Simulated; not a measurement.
# KCl2S4Se, a composed functional: a self-consistent calculation at fixed positions

Program: an electronic-structure code (development build), plane waves with its own PAW datasets. The cell is a known structure type with other elements put in, at an estimated volume. It was generated, and needn't be a real material.

## Input

Lengths are in Å, energies in eV and positions fractional. Keys for the starting density, mixing and convergence are left out.

```yaml
crystal:
  lattice:
    - [-3.475225, 3.475225, 4.258488]
    - [3.475225, -3.475225, 4.258488]
    - [3.475225, 3.475225, -4.258488]
  atoms:
    - { symbol: K, position: [0.0, 0.0, 0.0] }
    - { symbol: Cl, position: [0.75, 0.25, 0.5] }
    - { symbol: Cl, position: [0.25, 0.75, 0.5] }
    - { symbol: S, position: [0.857, 0.459, 0.0] }
    - { symbol: S, position: [0.541, 0.541, 0.398] }
    - { symbol: S, position: [0.459, 0.857, 0.0] }
    - { symbol: S, position: [0.143, 0.143, 0.602] }
    - { symbol: Se, position: [0.5, 0.5, 0.0] }
kpoints:
  mp_grid: { grid: [4, 4, 4], shift: [0.5, 0.5, 0.5] }
magnetization:
  spin_polarized: false
scf:
  occupations: { method: fermi_dirac }
  lower_state_search: "off"
hamiltonian:
  pseudopotentials: { kind: paw }
  xc:
    exchange: { pbe: { weight: 1.0, kappa: 0.759, mu: 0.1225 } }
    correlation: pbe
basis:
  ecutwfc: 420
```

## Result

- Free energy: -12570.3007 eV per cell, -1571.2876 eV per atom (its zero depends on the PAW datasets)
- Energy extrapolated to zero smearing: -12570.2244 eV per cell
- Valence electrons: 63
- k-points at the start of the run: 11
- Spin: not polarised

Electrons near each atom are the smooth valence density's integral over a sphere (radii in Å: K 1.40, Cl 1.28, S 1.32, Se 1.40). The spheres may overlap, only waves up to 11 Å⁻¹ are summed, and the values aren't ionic charges.

| Atom | Electrons |
|---|---|
| K 1 | 7.82 |
| Cl 2 | 6.02 |
| Cl 3 | 6.02 |
| S 4 | 5.07 |
| S 5 | 5.07 |
| S 6 | 5.07 |
| S 7 | 5.07 |
| Se 8 | 14.94 |

Long-wave Fourier components of the smooth valence density, as its integral over the cell times exp(-iG·r), in electrons:

| h k l | d, Å | Re | Im |
|---|---|---|---|
| 0 1 0 | 5.385 | -9.73 | 0.00 |
| 0 1 -1 | 5.385 | -9.73 | 0.00 |
| 1 0 0 | 5.385 | -9.73 | 0.00 |
| 1 0 -1 | 5.385 | -9.73 | 0.00 |
| 0 0 1 | 4.915 | 11.3 | 0.00 |
| 1 -1 0 | 4.915 | 11.3 | 0.00 |
| 1 1 -1 | 4.258 | 3.14 | 0.00 |
| 1 -1 1 | 3.475 | 15.3 | 0.00 |
| 1 -1 -1 | 3.475 | 15.3 | 0.00 |
| 0 2 -1 | 3.218 | 23.4 | 9.39 |
| 1 1 0 | 3.218 | 23.4 | -9.39 |
| 1 1 -2 | 3.218 | 23.4 | -9.39 |
| 2 0 -1 | 3.218 | 23.4 | 9.39 |
| 0 1 1 | 2.920 | -4.33 | 4.73 |

This state isn't known to be the ground state.
